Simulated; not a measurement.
# Ge3U, a composed functional: a self-consistent calculation at fixed positions

Program: an electronic-structure code (development build), plane waves with its own PAW datasets. The cell matches entry 1538061 of the Crystallography Open Database, at 1.001 times its volume per atom.

## Input

Lengths are in Å, energies in eV and positions fractional. Keys for the starting density, mixing and convergence are left out.

```yaml
crystal:
  lattice:
    - [4.20792809, 0.0, 0.0]
    - [0.0, 4.20792809, 0.0]
    - [0.0, 0.0, 4.20792809]
  atoms:
    - { symbol: Ge, position: [0.0, 0.5, 0.5], spin: 0.0 }
    - { symbol: Ge, position: [0.5, 0.0, 0.5], spin: 0.0 }
    - { symbol: Ge, position: [0.5, 0.5, 0.0], spin: 0.0 }
    - { symbol: U, position: [0.0, 0.0, 0.0], spin: 2.0 }
kpoints:
  mp_grid: { grid: [4, 4, 4], shift: [0, 0, 0] }
magnetization:
  spin_polarized: true
scf:
  occupations: { method: cold, width: 0.0166 }
hamiltonian:
  pseudopotentials: { kind: paw }
  xc:
    exchange: pbe
    correlation: pbe
    exx: { coeff: 0.331, omega: 0.117 }
basis:
  ecutwfc: 420
```

## Result

- Free energy: -26979.6979 eV per cell, -6744.9245 eV per atom (its zero depends on the PAW datasets)
- Energy extrapolated to zero smearing: -26979.6979 eV per cell
- Valence electrons: 56
- k-points at the start of the run: 10
- Spin: collinear
- Total spin moment of the cell: about 1.9 μB

Electrons near each atom are the smooth valence density's integral over a sphere (radii in Å: Ge 1.40, U 1.40). The spheres may overlap, only waves up to 11 Å⁻¹ are summed, and the values aren't ionic charges. The spin moments are the program's own, from other spheres that don't overlap.

| Atom | Electrons | Spin moment, μB |
|---|---|---|
| Ge 1 | 12.98 | -0.09 |
| Ge 2 | 12.98 | -0.10 |
| Ge 3 | 12.98 | -0.09 |
| U 4 | 10.90 | 2.09 |

Long-wave Fourier components of the smooth valence density, as the integral over the cell of the density times exp(-iG·r), in electrons:

| h k l | d, Å | Re | Im |
|---|---|---|---|
| 0 0 1 | 4.208 | -2.85 | 0.00 |
| 0 1 0 | 4.208 | -2.85 | 0.00 |
| 1 0 0 | 4.208 | -2.85 | 0.00 |
| 0 1 1 | 2.975 | -4.32 | 0.00 |
| 0 1 -1 | 2.975 | -4.32 | 0.00 |
| 1 0 1 | 2.975 | -4.32 | 0.00 |
| 1 0 -1 | 2.975 | -4.32 | 0.00 |
| 1 1 0 | 2.975 | -4.32 | 0.00 |
| 1 -1 0 | 2.975 | -4.32 | 0.00 |
| 1 1 1 | 2.429 | 28.8 | 0.00 |
| 1 1 -1 | 2.429 | 28.8 | 0.00 |
| 1 -1 1 | 2.429 | 28.8 | 0.00 |
| 1 -1 -1 | 2.429 | 28.8 | 0.00 |
| 0 0 2 | 2.104 | 25.1 | 0.00 |

This state isn't known to be the ground state. An open f shell has many self-consistent states, and a run often ends in a higher one.
